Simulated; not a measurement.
# Co2Nb2O8, r2SCAN: a self-consistent calculation at fixed positions

Program: an electronic-structure code (development build), plane waves with its own PAW datasets. The cell is disordered. It was generated, and needn't be a real material.

## Input

Lengths are in Å, energies in eV and positions fractional. Keys for the starting density, mixing and convergence are left out.

```yaml
crystal:
  lattice:
    - [5.54024, 0.009551, -0.718387]
    - [0.667162, 4.82739, 0.635875]
    - [-0.496349, 0.431189, 6.067093]
  atoms:
    - { symbol: Co, position: [0.068676, 0.383145, 0.357534] }
    - { symbol: Co, position: [0.922559, 0.303879, 0.795781] }
    - { symbol: Nb, position: [0.128866, 0.815326, 0.63476] }
    - { symbol: Nb, position: [0.456049, 0.592266, 0.144125] }
    - { symbol: O, position: [0.786496, 0.202883, 0.121364] }
    - { symbol: O, position: [0.84281, 0.822424, 0.241985] }
    - { symbol: O, position: [0.713217, 0.675944, 0.503822] }
    - { symbol: O, position: [0.504915, 0.195843, 0.613015] }
    - { symbol: O, position: [0.432719, 0.961249, 0.39251] }
    - { symbol: O, position: [0.116944, 0.99907, 0.191937] }
    - { symbol: O, position: [0.715221, 0.136062, 0.413767] }
    - { symbol: O, position: [0.597834, 0.654863, 0.76858] }
kpoints:
  mp_grid: { grid: [4, 4, 3], shift: [0.5, 0.0, 0.0] }
magnetization:
  spin_polarized: false
scf:
  occupations: { method: fermi_dirac }
  lower_state_search: "off"
hamiltonian:
  pseudopotentials: { kind: paw }
  xc: r2scan
basis:
  ecutwfc: 500
```

## Result

- Free energy: -23904.2881 eV per cell, -1992.0240 eV per atom (its zero depends on the PAW datasets)
- Energy extrapolated to zero smearing: -23904.0757 eV per cell
- Valence electrons: 108
- k-points at the start of the run: 24
- Spin: not polarised

Electrons near each atom are the smooth valence density's integral over a sphere (radii in Å: Co 1.39, Nb 1.40, O 0.95). The spheres may overlap, only waves up to 11 Å⁻¹ are summed, and the values aren't ionic charges.

| Atom | Electrons |
|---|---|
| Co 1 | 16.11 |
| Co 2 | 15.98 |
| Nb 3 | 10.69 |
| Nb 4 | 10.61 |
| O 5 | 5.42 |
| O 6 | 5.39 |
| O 7 | 5.39 |
| O 8 | 5.29 |
| O 9 | 5.37 |
| O 10 | 5.38 |
| O 11 | 5.37 |
| O 12 | 5.39 |

Long-wave Fourier components of the smooth valence density, as its integral over the cell times exp(-iG·r), in electrons:

| h k l | d, Å | Re | Im |
|---|---|---|---|
| 0 0 1 | 5.825 | -17.5 | -8.96 |
| 1 0 0 | 5.389 | 15.5 | 8.47 |
| 0 1 0 | 4.762 | -6.06 | -8.81 |
| 1 0 -1 | 4.525 | 2.97 | 1.56 |
| 0 1 1 | 4.158 | -2.45 | -3.90 |
| 1 1 0 | 3.902 | 4.32 | -18.7 |
| 1 0 1 | 3.558 | -7.28 | 4.53 |
| 0 1 -1 | 3.346 | -5.69 | 1.69 |
| 1 -1 -1 | 3.332 | -1.98 | 14.4 |
| 1 -1 0 | 3.308 | -10.3 | 16.0 |
| 1 1 1 | 3.253 | 26.3 | 0.33 |
| 1 1 -1 | 3.231 | 8.32 | -13.5 |
| 0 0 2 | 2.912 | -18.9 | 3.29 |
| 1 0 -2 | 2.861 | -10.5 | -14.3 |

This state isn't known to be the ground state.
